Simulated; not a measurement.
# Sr4Co4In2, r2SCAN with spin-orbit coupling: a self-consistent calculation at fixed positions

Program: an electronic-structure code (development build), plane waves with its own PAW datasets. The cell is a known structure type with other elements put in, then strained and with its atoms displaced. It was generated, and needn't be a real material.

## Input

Lengths are in Å, energies in eV and positions fractional. Keys for the starting density, mixing and convergence are left out.

```yaml
crystal:
  lattice:
    - [0.023583, 5.920005, 0.001042]
    - [5.143317, -2.939513, 0.011065]
    - [1.913413, 0.006283, -7.930887]
  atoms:
    - { symbol: Sr, position: [0.504392, 0.722777, 0.672955] }
    - { symbol: Sr, position: [0.798751, 0.299864, 0.841308] }
    - { symbol: Sr, position: [0.52407, 0.327955, 0.362238] }
    - { symbol: Sr, position: [0.145669, 0.673896, 0.147688] }
    - { symbol: Co, position: [0.276477, 0.251925, 0.997871] }
    - { symbol: Co, position: [0.962302, 0.719473, 0.489006] }
    - { symbol: Co, position: [0.659942, 0.666641, 0.023658] }
    - { symbol: Co, position: [0.980598, 0.282716, 0.503958] }
    - { symbol: In, position: [0.063355, 0.964721, 0.738139] }
    - { symbol: In, position: [0.892034, 0.016269, 0.24915] }
kpoints:
  mp_grid: { grid: [4, 4, 3], shift: [0.0, 0.5, 0.0] }
magnetization:
  noncollinear: true
  spin_orbit: true
scf:
  occupations: { method: fermi_dirac }
hamiltonian:
  pseudopotentials: { kind: paw_fr }
  xc: r2scan
basis:
  ecutwfc: 500
```

## Result

- Free energy: -45924.4355 eV per cell, -4592.4436 eV per atom (its zero depends on the PAW datasets)
- Energy extrapolated to zero smearing: -45924.2475 eV per cell
- Valence electrons: 134
- k-points at the start of the run: 24
- Spin: spinor wavefunctions, with every site's spin moment under 0.01 μB

Electrons near each atom are the smooth valence density's integral over a sphere (radii in Å: Sr 1.40, Co 1.39, In 1.40). The spheres may overlap, only waves up to 11 Å⁻¹ are summed, and the values aren't ionic charges.

| Atom | Electrons |
|---|---|
| Sr 1 | 8.11 |
| Sr 2 | 8.10 |
| Sr 3 | 8.10 |
| Sr 4 | 8.12 |
| Co 5 | 16.43 |
| Co 6 | 16.53 |
| Co 7 | 16.44 |
| Co 8 | 16.46 |
| In 9 | 11.62 |
| In 10 | 11.62 |

Long-wave Fourier components of the smooth valence density, as its integral over the cell times exp(-iG·r), in electrons:

| h k l | d, Å | Re | Im |
|---|---|---|---|
| 0 0 1 | 7.935 | -0.72 | -1.53 |
| 1 0 0 | 5.115 | 29.5 | 8.34 |
| 1 -1 0 | 5.080 | 31.7 | -2.29 |
| 0 1 0 | 5.014 | -3.37 | -0.49 |
| 0 1 1 | 4.768 | -2.81 | 1.77 |
| 1 0 1 | 4.551 | -25.8 | -8.25 |
| 1 -1 -1 | 4.528 | 23.2 | 1.87 |
| 1 0 -1 | 4.085 | -32.2 | -7.05 |
| 1 -1 1 | 4.066 | 23.2 | -2.08 |
| 0 0 2 | 3.968 | 29.1 | -3.36 |
| 0 1 -1 | 3.854 | -2.70 | -4.28 |
| 0 1 2 | 3.537 | -6.35 | -5.40 |
| 1 0 2 | 3.332 | -1.10 | -1.18 |
| 1 -1 -2 | 3.323 | 2.01 | -1.74 |

A later search on this cell and these settings reached a lower state, so the state above isn't the ground state.
